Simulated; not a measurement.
# Ge2Cd2Ba, a composed functional: a self-consistent calculation at fixed positions

Program: an electronic-structure code (development build), plane waves with its own PAW datasets. The cell matches entry 1563694 of the Crystallography Open Database, at 1.009 times its volume per atom.

## Input

Lengths are in Å, energies in eV and positions fractional. Keys for the starting density, mixing and convergence are left out.

```yaml
crystal:
  lattice:
    - [-2.34564795, 2.34564795, 5.7362575]
    - [2.34564795, -2.34564795, 5.7362575]
    - [2.34564795, 2.34564795, -5.7362575]
  atoms:
    - { symbol: Ge, position: [0.38734, 0.38734, 0.0] }
    - { symbol: Ge, position: [0.61266, 0.61266, 0.0] }
    - { symbol: Cd, position: [0.75, 0.25, 0.5] }
    - { symbol: Cd, position: [0.25, 0.75, 0.5] }
    - { symbol: Ba, position: [0.0, 0.0, 0.0] }
kpoints:
  mp_grid: { grid: [4, 4, 5], shift: [0.5, 0.5, 0.5] }
magnetization:
  spin_polarized: false
scf:
  occupations: { method: fermi_dirac }
  lower_state_search: "off"
hamiltonian:
  pseudopotentials: { kind: paw }
  xc: { exchange: slater, correlation: pbe }
basis:
  ecutwfc: 420
```

## Result

- Free energy: -30204.6562 eV per cell, -6040.9312 eV per atom (its zero depends on the PAW datasets)
- Energy extrapolated to zero smearing: -30204.6170 eV per cell
- Valence electrons: 78
- k-points at the start of the run: 26
- Spin: not polarised

Electrons near each atom are the smooth valence density's integral over a sphere (radii in Å: Ge 1.40, Cd 1.40, Ba 1.40). The spheres may overlap, only waves up to 11 Å⁻¹ are summed, and the values aren't ionic charges.

| Atom | Electrons |
|---|---|
| Ge 1 | 12.86 |
| Ge 2 | 12.86 |
| Cd 3 | 18.74 |
| Cd 4 | 18.74 |
| Ba 5 | 7.31 |

Long-wave Fourier components of the smooth valence density, as its integral over the cell times exp(-iG·r), in electrons:

| h k l | d, Å | Re | Im |
|---|---|---|---|
| 1 1 -1 | 5.736 | -24.4 | 0.00 |
| 0 1 0 | 4.342 | -11.8 | 0.00 |
| 0 1 -1 | 4.342 | -11.8 | 0.00 |
| 1 0 0 | 4.342 | -11.8 | 0.00 |
| 1 0 -1 | 4.342 | -11.8 | 0.00 |
| 0 0 1 | 3.317 | -4.29 | 0.00 |
| 1 -1 0 | 3.317 | -4.29 | 0.00 |
| 1 2 -2 | 2.964 | 13.4 | 0.00 |
| 1 2 -1 | 2.964 | 13.4 | 0.00 |
| 2 1 -2 | 2.964 | 13.4 | 0.00 |
| 2 1 -1 | 2.964 | 13.4 | 0.00 |
| 0 2 -1 | 2.872 | 32.0 | 0.00 |
| 1 1 0 | 2.872 | 32.0 | 0.00 |
| 1 1 -2 | 2.872 | 32.0 | 0.00 |

This state isn't known to be the ground state.
